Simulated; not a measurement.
# Os4Si3La2, PBE: a self-consistent calculation at fixed positions

Program: an electronic-structure code (development build), plane waves with its own PAW datasets. The cell is a crystal's, with a point defect. It was generated, and needn't be a real material.

## Input

Lengths are in Å, energies in eV and positions fractional. Keys for the starting density, mixing and convergence are left out.

```yaml
crystal:
  lattice:
    - [-2.119953, 6.337661, 5.064758]
    - [4.253774, -0.003566, 0.010254]
    - [2.112821, 2.11612, -5.0722]
  atoms:
    - { symbol: Os, position: [0.37362, 0.255544, 0.872388] }
    - { symbol: Os, position: [0.876915, 0.259843, 0.380159] }
    - { symbol: Os, position: [0.130384, 0.749671, 0.626134] }
    - { symbol: Os, position: [0.622472, 0.755733, 0.123967] }
    - { symbol: Si, position: [0.194334, 0.383513, 0.439161] }
    - { symbol: Si, position: [0.681793, 0.368462, 0.942444] }
    - { symbol: Si, position: [0.301363, 0.625674, 0.054625] }
    - { symbol: La, position: [0.002464, 0.000276, 0.995478] }
    - { symbol: La, position: [0.508927, 0.994355, 0.500793] }
kpoints:
  mp_grid: { grid: [3, 5, 4], shift: [0.5, 0.0, 0.0] }
magnetization:
  spin_polarized: false
scf:
  occupations: { method: fermi_dirac }
  lower_state_search: "off"
hamiltonian:
  pseudopotentials: { kind: paw }
  xc: pbe
basis:
  ecutwfc: 420
```

## Result

- Free energy: -59947.6299 eV per cell, -6660.8478 eV per atom (its zero depends on the PAW datasets)
- Energy extrapolated to zero smearing: -59947.4851 eV per cell
- Valence electrons: 98
- k-points at the start of the run: 31
- Spin: not polarised

Electrons near each atom are the smooth valence density's integral over a sphere (radii in Å: Os 1.40, Si 1.40, La 1.40). The spheres may overlap, only waves up to 11 Å⁻¹ are summed, and the values aren't ionic charges.

| Atom | Electrons |
|---|---|
| Os 1 | 14.97 |
| Os 2 | 14.65 |
| Os 3 | 14.85 |
| Os 4 | 14.80 |
| Si 5 | 3.83 |
| Si 6 | 3.76 |
| Si 7 | 3.88 |
| La 8 | 8.22 |
| La 9 | 8.22 |

Long-wave Fourier components of the smooth valence density, as its integral over the cell times exp(-iG·r), in electrons:

| h k l | d, Å | Re | Im |
|---|---|---|---|
| 1 0 0 | 7.799 | -1.59 | -3.59 |
| 0 0 1 | 5.288 | 2.20 | -0.09 |
| 1 0 -1 | 5.075 | -37.3 | 1.95 |
| 0 1 0 | 3.930 | 6.90 | -1.03 |
| 1 -1 -1 | 3.917 | 8.66 | -2.11 |
| 1 0 1 | 3.905 | 7.82 | 0.92 |
| 2 0 0 | 3.900 | 7.03 | -2.29 |
| 1 -1 0 | 3.741 | -1.54 | 2.57 |
| 0 1 1 | 3.730 | 0.20 | 1.77 |
| 2 0 -1 | 3.658 | -0.73 | 1.06 |
| 1 1 0 | 3.317 | 1.00 | 0.38 |
| 2 -1 -1 | 3.308 | 2.36 | 0.44 |
| 2 -1 0 | 3.001 | -25.0 | -1.34 |
| 1 1 1 | 2.996 | -25.0 | 1.55 |

This state isn't known to be the ground state.
